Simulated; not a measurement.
# Pd6Ge4N4, a composed functional: a self-consistent calculation at fixed positions

Program: an electronic-structure code (development build), plane waves with its own PAW datasets. The cell is a known structure type with other elements put in, then strained and with its atoms displaced. It was generated, and needn't be a real material.

## Input

Lengths are in Å, energies in eV and positions fractional. Keys for the starting density, mixing and convergence are left out.

```yaml
crystal:
  lattice:
    - [7.658559, 0.086617, 0.134252]
    - [0.037238, 3.297621, -0.026745]
    - [-2.987565, -0.096718, 7.480016]
  atoms:
    - { symbol: Pd, position: [0.296444, 0.253337, 0.933176] }
    - { symbol: Pd, position: [0.676829, 0.764292, 0.031779] }
    - { symbol: Pd, position: [0.524469, 0.204909, 0.66849] }
    - { symbol: Pd, position: [0.493412, 0.725395, 0.35765] }
    - { symbol: Pd, position: [0.116865, 0.300616, 0.354429] }
    - { symbol: Pd, position: [0.892616, 0.760463, 0.648661] }
    - { symbol: Ge, position: [0.75973, 0.272728, 0.349261] }
    - { symbol: Ge, position: [0.234856, 0.793086, 0.636411] }
    - { symbol: Ge, position: [0.892086, 0.244908, 0.923689] }
    - { symbol: Ge, position: [0.093752, 0.681031, 0.074239] }
    - { symbol: "N", position: [0.666386, 0.280075, 0.511646] }
    - { symbol: "N", position: [0.31642, 0.808704, 0.483645] }
    - { symbol: "N", position: [0.548609, 0.309995, 0.157016] }
    - { symbol: "N", position: [0.435697, 0.722904, 0.806122] }
kpoints:
  mp_grid: { grid: [3, 6, 3], shift: [0.0, 0.5, 0.5] }
magnetization:
  spin_polarized: false
scf:
  occupations: { method: fermi_dirac }
  lower_state_search: "off"
hamiltonian:
  pseudopotentials: { kind: paw }
  xc: { exchange: pbe, correlation: lyp }
basis:
  ecutwfc: 420
```

## Result

- Free energy: -60521.7247 eV per cell, -4322.9803 eV per atom (its zero depends on the PAW datasets)
- Energy extrapolated to zero smearing: -60521.5747 eV per cell
- Valence electrons: 184
- k-points at the start of the run: 27
- Spin: not polarised

Electrons near each atom are the smooth valence density's integral over a sphere (radii in Å: Pd 1.40, Ge 1.40, N 1.02). The spheres may overlap, only waves up to 11 Å⁻¹ are summed, and the values aren't ionic charges.

| Atom | Electrons |
|---|---|
| Pd 1 | 17.27 |
| Pd 2 | 17.32 |
| Pd 3 | 17.61 |
| Pd 4 | 17.61 |
| Pd 5 | 17.35 |
| Pd 6 | 17.24 |
| Ge 7 | 14.20 |
| Ge 8 | 15.02 |
| Ge 9 | 13.29 |
| Ge 10 | 13.28 |
| N 11 | 5.12 |
| N 12 | 5.28 |
| N 13 | 4.87 |
| N 14 | 5.06 |

Long-wave Fourier components of the smooth valence density, as its integral over the cell times exp(-iG·r), in electrons:

| h k l | d, Å | Re | Im |
|---|---|---|---|
| 0 0 1 | 7.530 | -5.16 | 4.98 |
| 1 0 0 | 7.161 | -9.87 | 0.37 |
| 1 0 -1 | 6.456 | 4.14 | 3.19 |
| 1 0 1 | 4.460 | 12.6 | 0.50 |
| 1 0 -2 | 3.960 | 0.88 | 2.81 |
| 2 0 -1 | 3.797 | 23.1 | 0.24 |
| 0 0 2 | 3.765 | 15.0 | 5.45 |
| 2 0 0 | 3.581 | -2.25 | -6.38 |
| 0 1 0 | 3.297 | -4.71 | -0.24 |
| 2 0 -2 | 3.228 | -9.83 | 1.81 |
| 0 1 -1 | 3.039 | 0.45 | -15.8 |
| 1 1 0 | 3.012 | -1.67 | 0.38 |
| 0 1 1 | 3.001 | -7.71 | 9.99 |
| 1 -1 0 | 2.978 | -9.10 | 2.39 |

This state isn't known to be the ground state.
